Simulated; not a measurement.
# Tl2Na2, r2SCAN: a self-consistent calculation at fixed positions

Program: an electronic-structure code (development build), plane waves with its own PAW datasets. The cell is strained, with displaced atoms. It was generated, and needn't be a real material.

## Input

Lengths are in Å, energies in eV and positions fractional. Keys for the starting density, mixing and convergence are left out.

```yaml
crystal:
  lattice:
    - [0.000457, 3.648855, 3.702404]
    - [3.77683, -0.015132, 3.717993]
    - [3.76513, 3.652745, -0.003432]
  atoms:
    - { symbol: Tl, position: [0.505548, 0.481227, 0.460534] }
    - { symbol: Tl, position: [0.63389, 0.876897, 0.803028] }
    - { symbol: Na, position: [0.930448, 0.064862, 0.995311] }
    - { symbol: Na, position: [0.182511, 0.276303, 0.221151] }
kpoints:
  mp_grid: { grid: [4, 4, 4], shift: [0.5, 0.5, 0.0] }
magnetization:
  spin_polarized: false
scf:
  occupations: { method: fermi_dirac }
  lower_state_search: "off"
hamiltonian:
  pseudopotentials: { kind: paw }
  xc: r2scan
basis:
  ecutwfc: 500
```

## Result

- Free energy: -25894.1014 eV per cell, -6473.5254 eV per atom (its zero depends on the PAW datasets)
- Energy extrapolated to zero smearing: -25894.0809 eV per cell
- Valence electrons: 44
- k-points at the start of the run: 32
- Spin: not polarised

Electrons near each atom are the smooth valence density's integral over a sphere (radii in Å: Tl 1.40, Na 1.40). The spheres may overlap, only waves up to 11 Å⁻¹ are summed, and the values aren't ionic charges.

| Atom | Electrons |
|---|---|
| Tl 1 | 11.41 |
| Tl 2 | 11.42 |
| Na 3 | 8.31 |
| Na 4 | 8.31 |

Long-wave Fourier components of the smooth valence density, as its integral over the cell times exp(-iG·r), in electrons:

| h k l | d, Å | Re | Im |
|---|---|---|---|
| 0 1 0 | 4.304 | 3.01 | -4.84 |
| 0 0 1 | 4.286 | 2.76 | -0.53 |
| 1 1 1 | 4.280 | -8.20 | -4.42 |
| 1 0 0 | 4.279 | -5.67 | 3.62 |
| 0 1 1 | 3.771 | 3.82 | 7.98 |
| 1 1 0 | 3.712 | 0.23 | -0.36 |
| 1 0 1 | 3.658 | 0.96 | -2.30 |
| 1 2 1 | 2.650 | 19.5 | -3.39 |
| 1 0 -1 | 2.641 | 20.4 | 7.49 |
| 1 -1 0 | 2.630 | 15.4 | 13.1 |
| 1 1 2 | 2.622 | 20.5 | 3.47 |
| 0 1 -1 | 2.612 | 22.5 | -8.11 |
| 2 1 1 | 2.599 | 20.4 | 11.2 |
| 0 2 1 | 2.269 | -3.60 | 1.10 |

This state isn't known to be the ground state.
